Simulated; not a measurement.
# Cs2Au2Cl6, a composed functional: a self-consistent calculation at fixed positions

Program: an electronic-structure code (development build), plane waves with its own PAW datasets. The cell is strained, with displaced atoms. It was generated, and needn't be a real material.

## Input

Lengths are in Å, energies in eV and positions fractional. Keys for the starting density, mixing and convergence are left out.

```yaml
crystal:
  lattice:
    - [-0.018539, 5.225434, 5.246955]
    - [5.202427, -0.002502, 5.230918]
    - [5.198671, 5.20564, 0.001254]
  atoms:
    - { symbol: Cs, position: [0.226499, 0.228289, 0.292308] }
    - { symbol: Cs, position: [0.724955, 0.791386, 0.726518] }
    - { symbol: Au, position: [0.968214, 0.001792, 0.026119] }
    - { symbol: Au, position: [0.502018, 0.512327, 0.500993] }
    - { symbol: Cl, position: [0.805211, 0.253887, 0.219438] }
    - { symbol: Cl, position: [0.223489, 0.785648, 0.765524] }
    - { symbol: Cl, position: [0.210933, 0.771184, 0.242086] }
    - { symbol: Cl, position: [0.751468, 0.290758, 0.750135] }
    - { symbol: Cl, position: [0.283699, 0.187602, 0.718279] }
    - { symbol: Cl, position: [0.807029, 0.718971, 0.280258] }
kpoints:
  mp_grid: { grid: [3, 3, 3], shift: [0.0, 0.5, 0.5] }
magnetization:
  spin_polarized: false
scf:
  occupations: { method: fermi_dirac }
  lower_state_search: "off"
hamiltonian:
  pseudopotentials: { kind: paw }
  xc:
    exchange: { pbe: { weight: 1.0, kappa: 0.789, mu: 0.1946 } }
    correlation: lda
basis:
  ecutwfc: 420
```

## Result

- Free energy: -44384.9549 eV per cell, -4438.4955 eV per atom (its zero depends on the PAW datasets)
- Energy extrapolated to zero smearing: -44384.9112 eV per cell
- Valence electrons: 98
- k-points at the start of the run: 14
- Spin: not polarised

Electrons near each atom are the smooth valence density's integral over a sphere (radii in Å: Cs 1.40, Au 1.40, Cl 1.28). The spheres may overlap, only waves up to 11 Å⁻¹ are summed, and the values aren't ionic charges.

| Atom | Electrons |
|---|---|
| Cs 1 | 6.71 |
| Cs 2 | 6.71 |
| Au 3 | 17.85 |
| Au 4 | 17.54 |
| Cl 5 | 6.26 |
| Cl 6 | 6.22 |
| Cl 7 | 6.24 |
| Cl 8 | 6.21 |
| Cl 9 | 6.20 |
| Cl 10 | 6.26 |

Long-wave Fourier components of the smooth valence density, as the integral over the cell of the density times exp(-iG·r), in electrons:

| h k l | d, Å | Re | Im |
|---|---|---|---|
| 1 0 0 | 6.050 | 4.89 | 3.06 |
| 0 1 0 | 6.026 | 4.13 | 1.23 |
| 1 1 1 | 6.022 | 6.82 | 1.90 |
| 0 0 1 | 6.020 | -3.28 | -2.28 |
| 1 1 0 | 5.238 | 30.4 | -2.84 |
| 1 0 1 | 5.217 | 30.6 | -5.88 |
| 0 1 1 | 5.210 | 29.9 | -0.53 |
| 2 1 1 | 3.703 | 27.1 | 2.54 |
| 1 0 -1 | 3.699 | 26.4 | 11.0 |
| 1 -1 0 | 3.694 | 25.5 | -2.45 |
| 0 1 -1 | 3.690 | 26.1 | -1.04 |
| 1 2 1 | 3.689 | 27.3 | -4.39 |
| 1 1 2 | 3.679 | 25.1 | -2.04 |
| 2 1 0 | 3.163 | 1.27 | 5.30 |

This state isn't known to be the ground state.
